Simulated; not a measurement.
# Au4Re2Zn10, r2SCAN: a self-consistent calculation at fixed positions

Program: an electronic-structure code (development build), plane waves with its own PAW datasets. The cell is a known structure type with other elements put in, then strained and with its atoms displaced. It was generated, and needn't be a real material.

## Input

Lengths are in Å, energies in eV and positions fractional. Keys for the starting density, mixing and convergence are left out.

```yaml
crystal:
  lattice:
    - [4.249618, -0.000227, -0.041151]
    - [2.125233, -7.382037, -0.173026]
    - [0.084146, -0.167267, -8.396526]
  atoms:
    - { symbol: Au, position: [0.799938, 0.399304, 0.752681] }
    - { symbol: Au, position: [0.233911, 0.581543, 0.253051] }
    - { symbol: Au, position: [0.00354, 0.988335, 0.997441] }
    - { symbol: Au, position: [0.987992, 0.987157, 0.512947] }
    - { symbol: Re, position: [0.42454, 0.109544, 0.755126] }
    - { symbol: Re, position: [0.553258, 0.880178, 0.26629] }
    - { symbol: Zn, position: [0.178544, 0.620392, 0.898711] }
    - { symbol: Zn, position: [0.79625, 0.371906, 0.384936] }
    - { symbol: Zn, position: [0.80631, 0.36654, 0.111007] }
    - { symbol: Zn, position: [0.166836, 0.638716, 0.607455] }
    - { symbol: Zn, position: [0.335885, 0.315865, 0.002637] }
    - { symbol: Zn, position: [0.69269, 0.673158, 0.483702] }
    - { symbol: Zn, position: [0.637805, 0.687146, 0.020171] }
    - { symbol: Zn, position: [0.335238, 0.306756, 0.535449] }
    - { symbol: Zn, position: [0.594566, 0.784296, 0.747256] }
    - { symbol: Zn, position: [0.411206, 0.226821, 0.250364] }
kpoints:
  mp_grid: { grid: [5, 3, 2], shift: [0.5, 0.5, 0.5] }
magnetization:
  spin_polarized: false
scf:
  occupations: { method: fermi_dirac }
  lower_state_search: "off"
hamiltonian:
  pseudopotentials: { kind: paw }
  xc: r2scan
basis:
  ecutwfc: 500
```

## Result

- Free energy: -107661.7942 eV per cell, -6728.8621 eV per atom (its zero depends on the PAW datasets)
- Energy extrapolated to zero smearing: -107661.6427 eV per cell
- Valence electrons: 226
- k-points at the start of the run: 15
- Spin: not polarised

Electrons near each atom are the smooth valence density's integral over a sphere (radii in Å: Au 1.40, Re 1.40, Zn 1.40). The spheres may overlap, only waves up to 11 Å⁻¹ are summed, and the values aren't ionic charges.

| Atom | Electrons |
|---|---|
| Au 1 | 17.78 |
| Au 2 | 17.85 |
| Au 3 | 17.69 |
| Au 4 | 17.72 |
| Re 5 | 13.48 |
| Re 6 | 13.38 |
| Zn 7 | 11.47 |
| Zn 8 | 11.52 |
| Zn 9 | 11.61 |
| Zn 10 | 11.55 |
| Zn 11 | 11.71 |
| Zn 12 | 11.82 |
| Zn 13 | 11.57 |
| Zn 14 | 11.71 |
| Zn 15 | 11.63 |
| Zn 16 | 11.73 |

Long-wave Fourier components of the smooth valence density, as its integral over the cell times exp(-iG·r), in electrons:

| h k l | d, Å | Re | Im |
|---|---|---|---|
| 0 0 1 | 8.390 | -0.47 | 0.56 |
| 0 1 0 | 7.377 | -18.5 | 0.80 |
| 0 1 1 | 5.655 | -3.37 | 2.64 |
| 0 1 -1 | 5.432 | 1.18 | -6.91 |
| 0 0 2 | 4.195 | 4.42 | -3.40 |
| 1 0 0 | 4.084 | -5.50 | 0.12 |
| 1 1 0 | 4.082 | -1.47 | 2.05 |
| 1 1 1 | 3.715 | 11.0 | -5.51 |
| 0 1 2 | 3.712 | 9.04 | 4.63 |
| 0 2 0 | 3.689 | -4.30 | 5.71 |
| 1 0 1 | 3.683 | -5.85 | 2.79 |
| 1 0 -1 | 3.661 | 2.21 | -10.1 |
| 1 1 -1 | 3.628 | -5.13 | 1.42 |
| 0 1 -2 | 3.585 | 15.5 | 4.67 |

This state isn't known to be the ground state.
